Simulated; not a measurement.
# Lu2O6B2, PBE: a self-consistent calculation at fixed positions

Program: an electronic-structure code (development build), plane waves with its own PAW datasets. The cell is a crystal's, with a point defect. It was generated, and needn't be a real material.

## Input

Lengths are in Å, energies in eV and positions fractional. Keys for the starting density, mixing and convergence are left out.

```yaml
crystal:
  lattice:
    - [2.482738, 4.308297, 0.001496]
    - [-2.492272, 4.313802, 0.000581]
    - [-2.488087, 1.441084, 5.468146]
  atoms:
    - { symbol: Lu, position: [0.018936, 0.998023, 0.003214] }
    - { symbol: Lu, position: [0.50183, 0.005606, 0.486261] }
    - { symbol: O, position: [0.963295, 0.795715, 0.741277] }
    - { symbol: O, position: [0.249307, 0.222014, 0.747862] }
    - { symbol: O, position: [0.505706, 0.519349, 0.7422] }
    - { symbol: O, position: [0.007556, 0.218114, 0.252673] }
    - { symbol: O, position: [0.760143, 0.774657, 0.248645] }
    - { symbol: B, position: [0.467155, 0.495072, 0.251486] }
    - { symbol: O, position: [0.254739, 0.505726, 0.752974] }
    - { symbol: B, position: [0.74281, 0.516435, 0.236565] }
kpoints:
  mp_grid: { grid: [4, 5, 4], shift: [0.5, 0.5, 0.5] }
magnetization:
  spin_polarized: false
scf:
  occupations: { method: fermi_dirac }
  lower_state_search: "off"
hamiltonian:
  pseudopotentials: { kind: paw }
  xc: pbe
basis:
  ecutwfc: 420
```

## Result

- Free energy: -33173.7794 eV per cell, -3317.3779 eV per atom (its zero depends on the PAW datasets)
- Energy extrapolated to zero smearing: -33173.7052 eV per cell
- Valence electrons: 92
- k-points at the start of the run: 40
- Spin: not polarised

Electrons near each atom are the smooth valence density's integral over a sphere (radii in Å: Lu 1.40, O 0.95, B 1.15). The spheres may overlap, only waves up to 11 Å⁻¹ are summed, and the values aren't ionic charges.

| Atom | Electrons |
|---|---|
| Lu 1 | 23.07 |
| Lu 2 | 23.07 |
| O 3 | 5.77 |
| O 4 | 5.75 |
| O 5 | 5.98 |
| O 6 | 5.87 |
| O 7 | 5.89 |
| B 8 | 3.31 |
| O 9 | 6.22 |
| B 10 | 5.08 |

Long-wave Fourier components of the smooth valence density, as the integral over the cell of the density times exp(-iG·r), in electrons:

| h k l | d, Å | Re | Im |
|---|---|---|---|
| 0 0 1 | 5.468 | -0.35 | 3.42 |
| 0 1 1 | 4.171 | -0.53 | -6.42 |
| 1 1 0 | 4.169 | -1.83 | 1.70 |
| 1 0 0 | 4.165 | 2.95 | -4.40 |
| 0 1 0 | 3.818 | 29.3 | 0.35 |
| 1 1 1 | 3.817 | 25.3 | 0.99 |
| 1 0 -1 | 3.811 | 24.0 | -0.23 |
| 0 1 2 | 2.972 | 42.3 | 1.49 |
| 1 1 -1 | 2.971 | 44.9 | -6.76 |
| 1 0 1 | 2.970 | 46.2 | -4.56 |
| 0 0 2 | 2.734 | 5.57 | 1.24 |
| 1 1 2 | 2.611 | 1.98 | -6.85 |
| 0 1 -1 | 2.611 | 0.43 | 7.28 |
| 1 0 -2 | 2.609 | -3.15 | 3.45 |

This state isn't known to be the ground state.
